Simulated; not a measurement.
# SmBa2SbO6, PBEsol: a self-consistent calculation at fixed positions

Program: an electronic-structure code (development build), plane waves with its own PAW datasets. The cell matches entry 1535910 of the Crystallography Open Database, at 0.973 times its volume per atom.

## Input

Lengths are in Å, energies in eV and positions fractional. Keys for the starting density, mixing and convergence are left out.

```yaml
crystal:
  lattice:
    - [0.0, 4.213352, 4.213352]
    - [4.213352, 0.0, 4.213352]
    - [4.213352, 4.213352, 0.0]
  atoms:
    - { symbol: Sm, position: [0.5, 0.5, 0.5] }
    - { symbol: Ba, position: [0.25, 0.25, 0.25] }
    - { symbol: Ba, position: [0.75, 0.75, 0.75] }
    - { symbol: Sb, position: [0.0, 0.0, 0.0] }
    - { symbol: O, position: [0.765, 0.235, 0.235] }
    - { symbol: O, position: [0.235, 0.765, 0.235] }
    - { symbol: O, position: [0.235, 0.765, 0.765] }
    - { symbol: O, position: [0.765, 0.235, 0.765] }
    - { symbol: O, position: [0.235, 0.235, 0.765] }
    - { symbol: O, position: [0.765, 0.765, 0.235] }
kpoints:
  mp_grid: { grid: [4, 4, 4], shift: [0.0, 0.0, 0.0] }
magnetization:
  spin_polarized: false
scf:
  occupations: { method: fermi_dirac }
  lower_state_search: "off"
hamiltonian:
  pseudopotentials: { kind: paw }
  xc: pbesol
basis:
  ecutwfc: 420
```

## Result

- Free energy: -29650.0559 eV per cell, -2965.0056 eV per atom (its zero depends on the PAW datasets)
- Energy extrapolated to zero smearing: -29649.6352 eV per cell
- Valence electrons: 87
- k-points at the start of the run: 8
- Spin: not polarised

Electrons near each atom are the smooth valence density's integral over a sphere (radii in Å: Sm 1.40, Ba 1.40, Sb 1.40, O 0.95). The spheres may overlap, only waves up to 11 Å⁻¹ are summed, and the values aren't ionic charges.

| Atom | Electrons |
|---|---|
| Sm 1 | 14.05 |
| Ba 2 | 7.36 |
| Ba 3 | 7.36 |
| Sb 4 | 14.10 |
| O 5 | 5.71 |
| O 6 | 5.71 |
| O 7 | 5.71 |
| O 8 | 5.71 |
| O 9 | 5.71 |
| O 10 | 5.71 |

Long-wave Fourier components of the smooth valence density, as its integral over the cell times exp(-iG·r), in electrons:

| h k l | d, Å | Re | Im |
|---|---|---|---|
| 0 0 1 | 4.865 | 2.56 | 0.00 |
| 0 1 0 | 4.865 | 2.56 | 0.00 |
| 1 0 0 | 4.865 | 2.56 | 0.00 |
| 1 1 1 | 4.865 | 2.56 | 0.00 |
| 0 1 1 | 4.213 | 21.9 | 0.00 |
| 1 0 1 | 4.213 | 21.9 | 0.00 |
| 1 1 0 | 4.213 | 21.9 | 0.00 |
| 0 1 -1 | 2.979 | 15.3 | 0.00 |
| 1 0 -1 | 2.979 | 15.3 | 0.00 |
| 1 1 2 | 2.979 | 15.3 | 0.00 |
| 1 2 1 | 2.979 | 15.3 | 0.00 |
| 1 -1 0 | 2.979 | 15.3 | 0.00 |
| 2 1 1 | 2.979 | 15.3 | 0.00 |
| 1 1 -1 | 2.541 | -0.38 | 0.00 |

This state isn't known to be the ground state.
